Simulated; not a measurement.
# F2, PBE: a self-consistent calculation at fixed positions

Program: an electronic-structure code (development build), plane waves with its own PAW datasets. The system is an isolated atom, molecule or cluster in a periodic box.

## Input

Lengths are in Å, energies in eV and positions fractional. Keys for the starting density, mixing and convergence are left out.

```yaml
crystal:
  lattice:
    - [10.705526, 0.0, 0.0]
    - [0.0, 11.736047, 0.0]
    - [0.0, 0.0, 9.570788]
  atoms:
    - { symbol: F, position: [0.090351, 0.319787, 0.534394] }
    - { symbol: F, position: [0.190597, 0.2937, 0.506098] }
kpoints:
  mp_grid: { grid: [1, 1, 1], shift: [0.0, 0.0, 0.0] }
magnetization:
  spin_polarized: false
scf:
  occupations: { method: fermi_dirac, width: 0.0201 }
  lower_state_search: "off"
hamiltonian:
  pseudopotentials: { kind: paw }
  xc: pbe
basis:
  ecutwfc: 420
```

## Result

- Free energy: -1608.9921 eV per cell, -804.4961 eV per atom (its zero depends on the PAW datasets)
- Energy extrapolated to zero smearing: -1608.9921 eV per cell
- Valence electrons: 14
- k-points at the start of the run: 1
- Spin: not polarised

Electrons near each atom are the smooth valence density's integral over a sphere (radii in Å: F 0.96). The spheres may overlap, only waves up to 11 Å⁻¹ are summed, and the values aren't ionic charges.

| Atom | Electrons |
|---|---|
| F 1 | 7.40 |
| F 2 | 7.40 |

Long-wave Fourier components of the smooth valence density, as its integral over the cell times exp(-iG·r), in electrons:

| h k l | d, Å | Re | Im |
|---|---|---|---|
| 0 1 0 | 11.736 | -4.77 | -12.8 |
| 1 0 0 | 10.706 | 8.25 | -10.0 |
| 0 0 1 | 9.571 | -13.4 | 1.72 |
| 1 1 0 | 7.909 | -12.3 | -4.25 |
| 1 -1 0 | 7.909 | 6.20 | 10.7 |
| 0 1 1 | 7.417 | 6.11 | 11.6 |
| 0 1 -1 | 7.417 | 3.03 | 13.0 |
| 1 0 1 | 7.135 | -6.88 | 10.9 |
| 1 0 -1 | 7.135 | -8.88 | 8.36 |
| 1 1 1 | 6.097 | 12.6 | 2.61 |
| 1 1 -1 | 6.097 | 11.1 | 5.47 |
| 1 -1 1 | 6.097 | -7.53 | -9.84 |
| 1 -1 -1 | 6.097 | -4.47 | -10.6 |
| 0 2 0 | 5.868 | -9.65 | 8.35 |

This state isn't known to be the ground state.
